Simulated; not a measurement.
# Se4As4Nd4, r2SCAN: a self-consistent calculation at fixed positions

Program: an electronic-structure code (development build), plane waves with its own PAW datasets. The cell is strained, with displaced atoms. It was generated, and needn't be a real material.

## Input

Lengths are in Å, energies in eV and positions fractional. Keys for the starting density, mixing and convergence are left out.

```yaml
crystal:
  lattice:
    - [4.045937, -0.099018, -0.014262]
    - [-0.09903, 4.006826, 0.076558]
    - [-0.062357, 0.33468, 17.608562]
  atoms:
    - { symbol: Se, position: [0.303939, 0.769442, 0.188091] }
    - { symbol: Se, position: [0.220836, 0.765859, 0.701871] }
    - { symbol: Se, position: [0.758409, 0.229493, 0.815405] }
    - { symbol: Se, position: [0.815324, 0.241662, 0.332697] }
    - { symbol: As, position: [0.205001, 0.259269, 0.018549] }
    - { symbol: As, position: [0.282607, 0.165805, 0.497398] }
    - { symbol: As, position: [0.747581, 0.793108, 0.006788] }
    - { symbol: As, position: [0.792324, 0.738, 0.502215] }
    - { symbol: Nd, position: [0.252985, 0.727215, 0.359139] }
    - { symbol: Nd, position: [0.211748, 0.812747, 0.853259] }
    - { symbol: Nd, position: [0.758935, 0.268187, 0.645161] }
    - { symbol: Nd, position: [0.680449, 0.283228, 0.123672] }
kpoints:
  mp_grid: { grid: [5, 5, 1], shift: [0.5, 0.5, 0.5] }
magnetization:
  spin_polarized: false
scf:
  occupations: { method: fermi_dirac, width: 0.0755 }
  lower_state_search: standard
hamiltonian:
  pseudopotentials: { kind: paw }
  xc: r2scan
basis:
  ecutwfc: 500
```

## Result

- Free energy: -70757.2732 eV per cell, -5896.4394 eV per atom (its zero depends on the PAW datasets)
- Energy extrapolated to zero smearing: -70756.8012 eV per cell
- Valence electrons: 180
- k-points at the start of the run: 13
- Spin: not polarised

Electrons near each atom are the smooth valence density's integral over a sphere (radii in Å: Se 1.40, As 1.40, Nd 1.40). The spheres may overlap, only waves up to 11 Å⁻¹ are summed, and the values aren't ionic charges.

| Atom | Electrons |
|---|---|
| Se 1 | 15.15 |
| Se 2 | 15.24 |
| Se 3 | 15.27 |
| Se 4 | 15.21 |
| As 5 | 14.12 |
| As 6 | 13.98 |
| As 7 | 14.05 |
| As 8 | 14.00 |
| Nd 9 | 11.57 |
| Nd 10 | 11.60 |
| Nd 11 | 11.47 |
| Nd 12 | 11.67 |

Long-wave Fourier components of the smooth valence density, as its integral over the cell times exp(-iG·r), in electrons:

| h k l | d, Å | Re | Im |
|---|---|---|---|
| 0 0 1 | 17.599 | 0.63 | 0.36 |
| 0 0 2 | 8.799 | 6.12 | 0.18 |
| 0 0 3 | 5.866 | 0.07 | -18.9 |
| 0 0 4 | 4.400 | 10.4 | -10.9 |
| 1 0 0 | 4.042 | 6.40 | -0.41 |
| 0 1 0 | 4.001 | 12.0 | 0.60 |
| 1 0 -1 | 3.945 | -0.60 | -6.88 |
| 1 0 1 | 3.935 | -6.97 | 6.69 |
| 0 1 1 | 3.934 | 0.12 | 3.60 |
| 0 1 -1 | 3.870 | 0.06 | -5.65 |
| 0 1 2 | 3.695 | 6.42 | -0.09 |
| 1 0 -2 | 3.681 | 4.88 | -3.67 |
| 1 0 2 | 3.665 | -2.94 | 16.8 |
| 0 1 -2 | 3.591 | -0.24 | -9.03 |

This state isn't known to be the ground state.
